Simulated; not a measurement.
# Ti2Co4O8, a composed functional: a self-consistent calculation at fixed positions

Program: an electronic-structure code (development build), plane waves with its own PAW datasets. The cell is a known structure type with other elements put in, at an estimated volume. It was generated, and needn't be a real material.

## Input

Lengths are in Å, energies in eV and positions fractional. Keys for the starting density, mixing and convergence are left out.

```yaml
crystal:
  lattice:
    - [0.0, 4.1950039, 4.1950039]
    - [4.1950039, 0.0, 4.1950039]
    - [4.1950039, 4.1950039, 0.0]
  atoms:
    - { symbol: Ti, position: [0.0, 0.0, 0.0] }
    - { symbol: Ti, position: [0.25, 0.25, 0.25] }
    - { symbol: Co, position: [0.625, 0.625, 0.625] }
    - { symbol: Co, position: [0.125, 0.625, 0.625] }
    - { symbol: Co, position: [0.625, 0.625, 0.125] }
    - { symbol: Co, position: [0.625, 0.125, 0.625] }
    - { symbol: O, position: [0.375, 0.375, 0.375] }
    - { symbol: O, position: [0.375, 0.875, 0.875] }
    - { symbol: O, position: [0.375, 0.375, 0.875] }
    - { symbol: O, position: [0.875, 0.375, 0.875] }
    - { symbol: O, position: [0.875, 0.375, 0.375] }
    - { symbol: O, position: [0.875, 0.875, 0.875] }
    - { symbol: O, position: [0.375, 0.875, 0.375] }
    - { symbol: O, position: [0.875, 0.875, 0.375] }
kpoints:
  mp_grid: { grid: [4, 4, 4], shift: [0.0, 0.0, 0.0] }
magnetization:
  spin_polarized: false
scf:
  occupations: { method: fermi_dirac }
  lower_state_search: "off"
hamiltonian:
  pseudopotentials: { kind: paw }
  xc: { exchange: rpw86, correlation: pbe }
basis:
  ecutwfc: 420
```

## Result

- Free energy: -30238.3962 eV per cell, -2159.8854 eV per atom (its zero depends on the PAW datasets)
- Energy extrapolated to zero smearing: -30238.1207 eV per cell
- Valence electrons: 140
- k-points at the start of the run: 8
- Spin: not polarised

Electrons near each atom are the smooth valence density's integral over a sphere (radii in Å: Ti 1.40, Co 1.39, O 0.95). The spheres may overlap, only waves up to 11 Å⁻¹ are summed, and the values aren't ionic charges.

| Atom | Electrons |
|---|---|
| Ti 1 | 12.46 |
| Ti 2 | 12.46 |
| Co 3 | 16.63 |
| Co 4 | 16.63 |
| Co 5 | 16.63 |
| Co 6 | 16.63 |
| O 7 | 5.72 |
| O 8 | 5.72 |
| O 9 | 5.72 |
| O 10 | 5.72 |
| O 11 | 5.72 |
| O 12 | 5.72 |
| O 13 | 5.72 |
| O 14 | 5.72 |

Long-wave Fourier components of the smooth valence density, as its integral over the cell times exp(-iG·r), in electrons:

| h k l | d, Å | Re | Im |
|---|---|---|---|
| 0 0 1 | 4.844 | -11.5 | 11.5 |
| 0 1 0 | 4.844 | -11.5 | 11.5 |
| 1 0 0 | 4.844 | -11.5 | 11.5 |
| 1 1 1 | 4.844 | -11.5 | -11.5 |
| 0 1 -1 | 2.966 | 14.3 | 0.00 |
| 1 0 -1 | 2.966 | 14.3 | 0.00 |
| 1 1 2 | 2.966 | 14.3 | 0.00 |
| 1 2 1 | 2.966 | 14.3 | 0.00 |
| 1 -1 0 | 2.966 | 14.3 | 0.00 |
| 2 1 1 | 2.966 | 14.3 | 0.00 |
| 0 1 2 | 2.530 | 22.5 | 22.5 |
| 0 2 1 | 2.530 | 22.5 | 22.5 |
| 1 0 2 | 2.530 | 22.5 | 22.5 |
| 1 1 -1 | 2.530 | 22.5 | -22.5 |

This state isn't known to be the ground state.
